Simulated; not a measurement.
# Bi2Se4Al2, PBE: a self-consistent calculation at fixed positions

Program: an electronic-structure code (development build), plane waves with its own PAW datasets. The cell is a known structure type with other elements put in, at an estimated volume. It was generated, and needn't be a real material.

## Input

Lengths are in Å, energies in eV and positions fractional. Keys for the starting density, mixing and convergence are left out.

```yaml
crystal:
  lattice:
    - [0.0, 0.0, 6.446152]
    - [4.143373, -4.143373, 3.223076]
    - [4.143373, 4.143373, -3.223076]
  atoms:
    - { symbol: Bi, position: [0.25, 0.0, 0.0] }
    - { symbol: Bi, position: [0.75, 0.0, 0.0] }
    - { symbol: Se, position: [0.6667, 0.5, 0.8334] }
    - { symbol: Se, position: [0.1667, 0.1666, 0.5] }
    - { symbol: Se, position: [0.3333, 0.5, 0.1666] }
    - { symbol: Se, position: [0.8333, 0.8334, 0.5] }
    - { symbol: Al, position: [0.75, 0.5, 0.5] }
    - { symbol: Al, position: [0.25, 0.5, 0.5] }
kpoints:
  mp_grid: { grid: [4, 3, 3], shift: [0.5, 0.0, 0.0] }
magnetization:
  spin_polarized: false
scf:
  occupations: { method: fermi_dirac }
  lower_state_search: "off"
hamiltonian:
  pseudopotentials: { kind: paw }
  xc: pbe
basis:
  ecutwfc: 420
```

## Result

- Free energy: -47747.2125 eV per cell, -5968.4016 eV per atom (its zero depends on the PAW datasets)
- Energy extrapolated to zero smearing: -47747.1405 eV per cell
- Valence electrons: 100
- k-points at the start of the run: 12
- Spin: not polarised

Electrons near each atom are the smooth valence density's integral over a sphere (radii in Å: Bi 1.40, Se 1.40, Al 1.40). The spheres may overlap, only waves up to 11 Å⁻¹ are summed, and the values aren't ionic charges.

| Atom | Electrons |
|---|---|
| Bi 1 | 12.61 |
| Bi 2 | 12.61 |
| Se 3 | 14.97 |
| Se 4 | 14.97 |
| Se 5 | 14.97 |
| Se 6 | 14.97 |
| Al 7 | 2.01 |
| Al 8 | 2.01 |

Long-wave Fourier components of the smooth valence density, as its integral over the cell times exp(-iG·r), in electrons:

| h k l | d, Å | Re | Im |
|---|---|---|---|
| 0 0 1 | 5.860 | 6.63 | 0.00 |
| 0 1 0 | 5.860 | 6.63 | 0.00 |
| 0 1 1 | 4.143 | -2.71 | 0.00 |
| 0 1 -1 | 4.143 | -2.70 | 0.00 |
| 2 1 -1 | 3.223 | 27.8 | 0.00 |
| 1 0 1 | 3.213 | -34.1 | 0.00 |
| 1 0 -2 | 3.213 | 34.1 | 0.00 |
| 1 1 1 | 3.213 | 34.1 | 0.00 |
| 1 1 -2 | 3.213 | -34.1 | 0.00 |
| 1 2 0 | 3.213 | -34.1 | 0.00 |
| 1 2 -1 | 3.213 | 34.1 | 0.00 |
| 1 -1 0 | 3.213 | 34.1 | 0.00 |
| 1 -1 -1 | 3.213 | -34.1 | 0.00 |
| 0 0 2 | 2.930 | 26.7 | 0.00 |

This state isn't known to be the ground state.
